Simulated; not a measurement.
# Cr2S2Fe3, PBE with spin-orbit coupling: a self-consistent calculation at fixed positions

Program: an electronic-structure code (development build), plane waves with its own PAW datasets. The cell is a known structure type with other elements put in, at an estimated volume. It was generated, and needn't be a real material.

## Input

Lengths are in Å, energies in eV and positions fractional. Keys for the starting density, mixing and convergence are left out.

```yaml
crystal:
  lattice:
    - [5.01842073, 0.0, 0.0]
    - [2.45745743, 4.37555453, 0.0]
    - [2.45745743, 1.43831956, 4.13239711]
  atoms:
    - { symbol: Cr, position: [0.5, 0.5, 0.5], spin: 3, spin_axis: [-0.09111, -0.99562, -0.02099] }
    - { symbol: S, position: [0.215, 0.215, 0.215] }
    - { symbol: S, position: [0.785, 0.785, 0.785] }
    - { symbol: Cr, position: [0.0, 0.0, 0.0], spin: 3, spin_axis: [-0.09111, -0.99562, -0.02099] }
    - { symbol: Fe, position: [0.0, 0.5, 0.5], spin: 4, spin_axis: [-0.09111, -0.99562, -0.02099] }
    - { symbol: Fe, position: [0.5, 0.0, 0.5], spin: 4, spin_axis: [-0.09111, -0.99562, -0.02099] }
    - { symbol: Fe, position: [0.5, 0.5, 0.0], spin: 4, spin_axis: [-0.09111, -0.99562, -0.02099] }
kpoints:
  mp_grid: { grid: [4, 4, 4], shift: [0.5, 0.5, 0.5] }
magnetization:
  noncollinear: true
  spin_orbit: true
scf:
  occupations: { method: fermi_dirac }
hamiltonian:
  pseudopotentials: { kind: paw_fr }
  xc: pbe
basis:
  ecutwfc: 420
```

## Result

- Free energy: -22000.9269 eV per cell, -3142.9896 eV per atom (its zero depends on the PAW datasets)
- Energy extrapolated to zero smearing: -22000.8139 eV per cell
- Valence electrons: 88
- k-points at the start of the run: 32
- Spin: spinor wavefunctions
- Total spin moment of the cell: about (-1.9, -1.7, -0.8) μB

Electrons near each atom are the smooth valence density's integral over a sphere (radii in Å: Cr 1.40, S 1.32, Fe 1.40). The spheres may overlap, only waves up to 11 Å⁻¹ are summed, and the values aren't ionic charges. The spin moments are the program's own, under a smooth weight round each atom that overlaps its neighbours', so an atom can show some of a neighbour's spin and they needn't add up to the total.

| Atom | Electrons | Spin moment (x, y, z), μB |
|---|---|---|
| Cr 1 | 13.29 | -1.92, -1.70, -0.78 |
| S 2 | 5.98 | 0.06, 0.06, 0.03 |
| S 3 | 5.98 | 0.06, 0.06, 0.03 |
| Cr 4 | 13.32 | -1.83, -1.64, -0.74 |
| Fe 5 | 16.73 | 0.77, 0.66, 0.30 |
| Fe 6 | 16.73 | 0.75, 0.68, 0.30 |
| Fe 7 | 16.73 | 0.75, 0.67, 0.32 |

Long-wave Fourier components of the smooth valence density, as its integral over the cell times exp(-iG·r), in electrons:

| h k l | d, Å | Re | Im |
|---|---|---|---|
| 0 1 0 | 4.132 | -11.6 | 0.00 |
| 0 0 1 | 4.132 | -11.6 | 0.00 |
| 1 0 0 | 4.132 | -11.6 | 0.00 |
| 1 1 1 | 4.076 | 35.0 | 0.00 |
| 1 1 0 | 3.566 | 2.23 | 0.00 |
| 1 0 1 | 3.566 | 2.23 | 0.00 |
| 0 1 1 | 3.566 | 2.23 | 0.00 |
| 0 1 -1 | 2.535 | 9.96 | 0.00 |
| 1 -1 0 | 2.535 | 9.96 | 0.00 |
| 1 0 -1 | 2.535 | 9.96 | 0.00 |
| 1 2 1 | 2.509 | 8.49 | 0.00 |
| 1 1 2 | 2.509 | 8.49 | 0.00 |
| 2 1 1 | 2.509 | 8.49 | 0.00 |
| 1 -1 1 | 2.161 | 27.5 | 0.00 |

This state isn't known to be the ground state.
